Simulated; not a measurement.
# Ge2YbMg2, PBEsol: a self-consistent calculation at fixed positions

Program: an electronic-structure code (development build), plane waves with its own PAW datasets. The cell is a known structure type with other elements put in, at an estimated volume. It was generated, and needn't be a real material.

## Input

Lengths are in Å, energies in eV and positions fractional. Keys for the starting density, mixing and convergence are left out.

```yaml
crystal:
  lattice:
    - [0.0, 4.134305, 0.0]
    - [4.134305, 0.0, 0.0]
    - [2.067153, 2.067153, -5.12208]
  atoms:
    - { symbol: Ge, position: [0.375, 0.375, 0.25] }
    - { symbol: Ge, position: [0.625, 0.625, 0.75] }
    - { symbol: Yb, position: [0.0, 0.0, 0.0] }
    - { symbol: Mg, position: [0.75, 0.25, 0.5] }
    - { symbol: Mg, position: [0.25, 0.75, 0.5] }
kpoints:
  mp_grid: { grid: [5, 5, 4], shift: [0.5, 0.5, 0.0] }
magnetization:
  spin_polarized: false
scf:
  occupations: { method: fermi_dirac, width: 0.0544 }
  lower_state_search: "off"
hamiltonian:
  pseudopotentials: { kind: paw }
  xc: pbesol
basis:
  ecutwfc: 420
```

## Result

- Free energy: -26008.3094 eV per cell, -5201.6619 eV per atom (its zero depends on the PAW datasets)
- Energy extrapolated to zero smearing: -26008.2987 eV per cell
- Valence electrons: 72
- k-points at the start of the run: 33
- Spin: not polarised

Electrons near each atom are the smooth valence density's integral over a sphere (radii in Å: Ge 1.40, Yb 1.40, Mg 1.40). The spheres may overlap, only waves up to 11 Å⁻¹ are summed, and the values aren't ionic charges.

| Atom | Electrons |
|---|---|
| Ge 1 | 13.33 |
| Ge 2 | 13.33 |
| Yb 3 | 22.16 |
| Mg 4 | 9.58 |
| Mg 5 | 9.58 |

Long-wave Fourier components of the smooth valence density, as its integral over the cell times exp(-iG·r), in electrons:

| h k l | d, Å | Re | Im |
|---|---|---|---|
| 0 0 1 | 5.122 | 3.29 | 0.00 |
| 0 1 0 | 3.834 | 3.04 | 0.00 |
| 0 1 1 | 3.834 | 3.04 | 0.00 |
| 1 0 1 | 3.834 | 3.04 | 0.00 |
| 1 0 0 | 3.834 | 3.04 | 0.00 |
| 1 1 1 | 2.923 | 21.2 | 0.00 |
| 1 -1 0 | 2.923 | 21.2 | 0.00 |
| 0 1 2 | 2.633 | 27.9 | 0.00 |
| 0 1 -1 | 2.633 | 27.9 | 0.00 |
| 1 0 2 | 2.633 | 27.9 | 0.00 |
| 1 0 -1 | 2.633 | 27.9 | 0.00 |
| 0 0 2 | 2.561 | 10.3 | 0.00 |
| 1 1 2 | 2.539 | 27.8 | 0.00 |
| 1 -1 1 | 2.539 | 27.8 | 0.00 |

This state isn't known to be the ground state.
